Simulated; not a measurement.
# Cu2O4Rb2, a composed functional: a self-consistent calculation at fixed positions

Program: an electronic-structure code (development build), plane waves with its own PAW datasets. The cell is strained, with displaced atoms. It was generated, and needn't be a real material.

## Input

Lengths are in Å, energies in eV and positions fractional. Keys for the starting density, mixing and convergence are left out.

```yaml
crystal:
  lattice:
    - [4.799931, 0.010856, 0.116685]
    - [2.386315, -5.804964, -0.107716]
    - [-0.132552, -0.150032, -5.494609]
  atoms:
    - { symbol: Cu, position: [0.980722, 0.001522, 0.754806] }
    - { symbol: Cu, position: [0.975284, 0.002415, 0.238508] }
    - { symbol: O, position: [0.095979, 0.771773, 0.98447] }
    - { symbol: O, position: [0.911339, 0.216205, 0.511915] }
    - { symbol: O, position: [0.916613, 0.214574, 0.006837] }
    - { symbol: O, position: [0.102329, 0.790868, 0.500151] }
    - { symbol: Rb, position: [0.33012, 0.377198, 0.742011] }
    - { symbol: Rb, position: [0.67947, 0.577061, 0.249858] }
kpoints:
  mp_grid: { grid: [3, 2, 2], shift: [0, 0, 0] }
magnetization:
  spin_polarized: false
scf:
  occupations: { method: fermi_dirac, width: 0.0585 }
hamiltonian:
  pseudopotentials: { kind: paw }
  xc: { preset: r2scan0, exx: 0.11 }
basis:
  ecutwfc: 500
```

## Result

The hybrid ran on the mesh above. Its free energy and density were then corrected to a 4×3×4 mesh, by adding the change that an r2SCAN run showed between the two meshes.

- Free energy: -22087.1538 eV per cell, -2760.8942 eV per atom (its zero depends on the PAW datasets)
- Valence electrons: 80
- k-points at the start of the run: 8
- Spin: not polarised

Electrons near each atom are the smooth valence density's integral over a sphere (radii in Å: Cu 1.40, O 0.95, Rb 1.40). The spheres may overlap, only waves up to 11 Å⁻¹ are summed, and the values aren't ionic charges.

| Atom | Electrons |
|---|---|
| Cu 1 | 19.77 |
| Cu 2 | 19.52 |
| O 3 | 5.62 |
| O 4 | 5.65 |
| O 5 | 5.70 |
| O 6 | 5.62 |
| Rb 7 | 7.50 |
| Rb 8 | 7.52 |

Long-wave Fourier components of the smooth valence density, as the integral over the cell of the density times exp(-iG·r), in electrons:

| h k l | d, Å | Re | Im |
|---|---|---|---|
| 0 1 0 | 5.804 | 28.0 | -1.99 |
| 0 0 1 | 5.483 | 1.40 | 0.77 |
| 1 0 0 | 4.436 | 45.0 | 3.96 |
| 1 1 0 | 4.428 | 46.0 | 3.36 |
| 0 1 1 | 4.101 | 7.54 | 1.39 |
| 0 1 -1 | 3.879 | -4.75 | -0.79 |
| 1 0 -1 | 3.566 | -7.87 | 0.15 |
| 1 1 -1 | 3.485 | 10.6 | 1.03 |
| 1 1 1 | 3.406 | -8.40 | -0.14 |
| 1 0 1 | 3.343 | 11.0 | 0.83 |
| 1 -1 0 | 3.015 | 29.2 | 3.35 |
| 1 2 0 | 3.007 | 24.5 | 4.84 |
| 0 2 0 | 2.902 | 14.4 | -0.39 |
| 0 0 2 | 2.742 | -17.8 | -1.72 |

This state isn't known to be the ground state.
